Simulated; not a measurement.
# O6Ba2Cr2, PBE +U: a self-consistent calculation at fixed positions

Program: an electronic-structure code (development build), plane waves with its own PAW datasets. The cell is a known structure type with other elements put in, at an estimated volume. It was generated, and needn't be a real material.

## Input

Lengths are in Å, energies in eV and positions fractional. Keys for the starting density, mixing and convergence are left out.

```yaml
crystal:
  lattice:
    - [4.08522541, 0.0, 0.0]
    - [0.0, 8.17045081, 0.0]
    - [0.0, 0.0, 4.08522541]
  atoms:
    - { symbol: O, position: [0.0, 0.25, 0.5] }
    - { symbol: O, position: [0.0, 0.75, 0.5] }
    - { symbol: O, position: [0.5, 0.0, 0.5] }
    - { symbol: O, position: [0.5, 0.5, 0.5] }
    - { symbol: O, position: [0.5, 0.25, 0.0] }
    - { symbol: O, position: [0.5, 0.75, 0.0] }
    - { symbol: Ba, position: [0.0, 0.0, 0.0] }
    - { symbol: Ba, position: [0.0, 0.5, 0.0] }
    - { symbol: Cr, position: [0.5, 0.25, 0.5] }
    - { symbol: Cr, position: [0.5, 0.75, 0.5] }
kpoints:
  mp_grid: { grid: [5, 3, 5], shift: [0.0, 0.0, 0.0] }
magnetization:
  spin_polarized: true
scf:
  occupations: { method: fermi_dirac }
hamiltonian:
  pseudopotentials: { kind: paw }
  xc: pbe
  hubbard:
    projectors: all-electron-ortho-atomic
    sites:
      - { species: Cr, l: d, u_eff: 6.42 }
      - { species: O, l: p, u_eff: 0.0 }
    v: [{ species: [Cr, O], l: [d, p], v: 0.84, r_cut: 2.451 }]
basis:
  ecutwfc: 420
```

## Result

- Free energy: -22058.8728 eV per cell, -2205.8873 eV per atom (its zero depends on the PAW datasets)
- Energy extrapolated to zero smearing: -22058.7336 eV per cell
- Valence electrons: 84
- k-points at the start of the run: 12
- Spin: collinear
- Total spin moment of the cell: about 4.0 μB

Electrons near each atom are the smooth valence density's integral over a sphere (radii in Å: O 0.95, Ba 1.40, Cr 1.40). The spheres may overlap, only waves up to 11 Å⁻¹ are summed, and the values aren't ionic charges. The spin moments are the program's own, from other spheres that don't overlap.

| Atom | Electrons | Spin moment, μB |
|---|---|---|
| O 1 | 5.61 | -0.28 |
| O 2 | 5.61 | -0.28 |
| O 3 | 5.61 | -0.27 |
| O 4 | 5.61 | -0.27 |
| O 5 | 5.61 | -0.28 |
| O 6 | 5.61 | -0.28 |
| Ba 7 | 7.39 | -0.01 |
| Ba 8 | 7.39 | -0.01 |
| Cr 9 | 13.58 | 2.43 |
| Cr 10 | 13.58 | 2.43 |

Long-wave Fourier components of the smooth valence density, as the integral over the cell of the density times exp(-iG·r), in electrons:

| h k l | d, Å | Re | Im |
|---|---|---|---|
| 0 0 1 | 4.085 | -21.2 | 0.00 |
| 1 0 0 | 4.085 | -21.2 | 0.00 |
| 0 2 0 | 4.085 | -21.2 | 0.00 |
| 1 0 1 | 2.889 | 15.5 | 0.00 |
| 1 0 -1 | 2.889 | 15.5 | 0.00 |
| 0 2 1 | 2.889 | 15.5 | 0.00 |
| 0 2 -1 | 2.889 | 15.5 | 0.00 |
| 1 2 0 | 2.889 | 15.5 | 0.00 |
| 1 -2 0 | 2.889 | 15.5 | 0.00 |
| 1 2 1 | 2.359 | 10.5 | 0.00 |
| 1 2 -1 | 2.359 | 10.5 | 0.00 |
| 1 -2 1 | 2.359 | 10.5 | 0.00 |
| 1 -2 -1 | 2.359 | 10.5 | 0.00 |
| 0 0 2 | 2.043 | 34.0 | 0.00 |

This state isn't known to be the ground state.
